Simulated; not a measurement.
# Sm2Cl4, PBE +U: a self-consistent calculation at fixed positions

Program: an electronic-structure code (development build), plane waves with its own PAW datasets. The cell is a known structure type with other elements put in, at an estimated volume. It was generated, and needn't be a real material.

## Input

Lengths are in Å, energies in eV and positions fractional. Keys for the starting density, mixing and convergence are left out.

```yaml
crystal:
  lattice:
    - [3.40616877, 3.40616877, 0.0]
    - [-3.40616877, 3.40616877, 0.0]
    - [0.0, 0.0, 6.81233755]
  atoms:
    - { symbol: Sm, position: [0.0, 0.0, 0.0], spin: 6.0 }
    - { symbol: Sm, position: [0.5, 0.5, 0.5], spin: 6.0 }
    - { symbol: Cl, position: [0.5, 0.0, 0.25] }
    - { symbol: Cl, position: [0.0, 0.5, 0.75] }
    - { symbol: Cl, position: [0.5, 0.0, 0.75] }
    - { symbol: Cl, position: [0.0, 0.5, 0.25] }
kpoints:
  mp_grid: { grid: [4, 4, 3], shift: [0.5, 0.5, 0.0] }
magnetization:
  spin_polarized: true
scf:
  occupations: { method: fermi_dirac }
hamiltonian:
  pseudopotentials: { kind: paw }
  xc: pbe
  hubbard:
    projectors: all-electron-ortho-atomic
    sites: [{ species: Sm, l: f, u_eff: 3.01 }]
basis:
  ecutwfc: 420
```

## Result

- Free energy: -20820.7220 eV per cell, -3470.1203 eV per atom (its zero depends on the PAW datasets)
- Energy extrapolated to zero smearing: -20820.7219 eV per cell
- Valence electrons: 60
- k-points at the start of the run: 6
- Spin: collinear
- Total spin moment of the cell: about 12.0 μB

Electrons near each atom are the smooth valence density's integral over a sphere (radii in Å: Sm 1.40, Cl 1.28). The spheres may overlap, only waves up to 11 Å⁻¹ are summed, and the values aren't ionic charges. The spin moments are the program's own, from other spheres that don't overlap.

| Atom | Electrons | Spin moment, μB |
|---|---|---|
| Sm 1 | 13.78 | 5.86 |
| Sm 2 | 13.78 | 5.86 |
| Cl 3 | 6.29 | -0.01 |
| Cl 4 | 6.29 | -0.01 |
| Cl 5 | 6.29 | -0.01 |
| Cl 6 | 6.29 | -0.01 |

Long-wave Fourier components of the smooth valence density, as the integral over the cell of the density times exp(-iG·r), in electrons:

| h k l | d, Å | Re | Im |
|---|---|---|---|
| 0 1 1 | 3.933 | 21.8 | 0.00 |
| 0 1 -1 | 3.933 | 21.8 | 0.00 |
| 1 0 1 | 3.933 | 21.8 | 0.00 |
| 1 0 -1 | 3.933 | 21.8 | 0.00 |
| 0 0 2 | 3.406 | 3.05 | 0.00 |
| 1 1 0 | 3.406 | 3.05 | 0.00 |
| 1 -1 0 | 3.406 | 3.05 | 0.00 |
| 1 1 2 | 2.409 | 23.6 | 0.00 |
| 1 1 -2 | 2.409 | 23.6 | 0.00 |
| 1 -1 2 | 2.409 | 23.6 | 0.00 |
| 1 -1 -2 | 2.409 | 23.6 | 0.00 |
| 0 2 0 | 2.409 | 23.6 | 0.00 |
| 2 0 0 | 2.409 | 23.6 | 0.00 |
| 0 1 3 | 2.054 | 11.1 | 0.00 |

This state isn't known to be the ground state. An open f shell has many self-consistent states, and a run often ends in a higher one.
